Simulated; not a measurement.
# TlLa, HSE06 with spin-orbit coupling: a self-consistent calculation at fixed positions

Program: an electronic-structure code (development build), plane waves with its own PAW datasets. The cell is a known structure type with other elements put in, then strained and with its atoms displaced. It was generated, and needn't be a real material.

## Input

Lengths are in Å, energies in eV and positions fractional. Keys for the starting density, mixing and convergence are left out.

```yaml
crystal:
  lattice:
    - [3.990349, 0.049133, 0.045826]
    - [0.049133, 3.941329, 0.047814]
    - [0.045826, 0.047814, 3.986574]
  atoms:
    - { symbol: Tl, position: [0.528164, 0.518809, 0.485676] }
    - { symbol: La, position: [0.050275, 0.027563, 0.034028] }
kpoints:
  mp_grid: { grid: [3, 3, 3], shift: [0, 0, 0] }
magnetization:
  noncollinear: true
  spin_orbit: true
scf:
  occupations: { method: cold, width: 0.0483 }
hamiltonian:
  pseudopotentials: { kind: paw_fr }
  xc: hse06
basis:
  ecutwfc: 420
```

## Result

The hybrid ran on the mesh above. Its free energy and density were then corrected to a 5×5×5 mesh, by adding the change that a PBE run showed between the two meshes.

- Free energy: -17711.0288 eV per cell, -8855.5144 eV per atom (its zero depends on the PAW datasets)
- Valence electrons: 24
- k-points at the start of the run: 14
- Spin: spinor wavefunctions, with every site's spin moment under 0.01 μB

Electrons near each atom are the smooth valence density's integral over a sphere (radii in Å: Tl 1.40, La 1.40). The spheres may overlap, only waves up to 11 Å⁻¹ are summed, and the values aren't ionic charges.

| Atom | Electrons |
|---|---|
| Tl 1 | 11.40 |
| La 2 | 8.14 |

Long-wave Fourier components of the smooth valence density, as its integral over the cell times exp(-iG·r), in electrons:

| h k l | d, Å | Re | Im |
|---|---|---|---|
| 1 0 0 | 3.989 | -3.26 | -0.25 |
| 0 0 1 | 3.985 | -3.19 | -2.07 |
| 0 1 0 | 3.940 | -3.14 | 0.05 |
| 1 0 1 | 2.851 | 9.57 | -2.36 |
| 1 1 0 | 2.838 | 9.31 | -3.54 |
| 0 1 1 | 2.835 | 9.73 | -1.51 |
| 1 0 -1 | 2.788 | 9.50 | -2.02 |
| 1 -1 0 | 2.769 | 9.59 | -0.84 |
| 0 1 -1 | 2.769 | 9.51 | -1.17 |
| 1 1 1 | 2.349 | -3.00 | -0.56 |
| 1 1 -1 | 2.276 | -2.19 | 1.15 |
| 1 -1 -1 | 2.275 | -2.41 | 0.85 |
| 1 -1 1 | 2.273 | -2.59 | -0.92 |
| 2 0 0 | 1.994 | 4.69 | -2.16 |

This state isn't known to be the ground state.
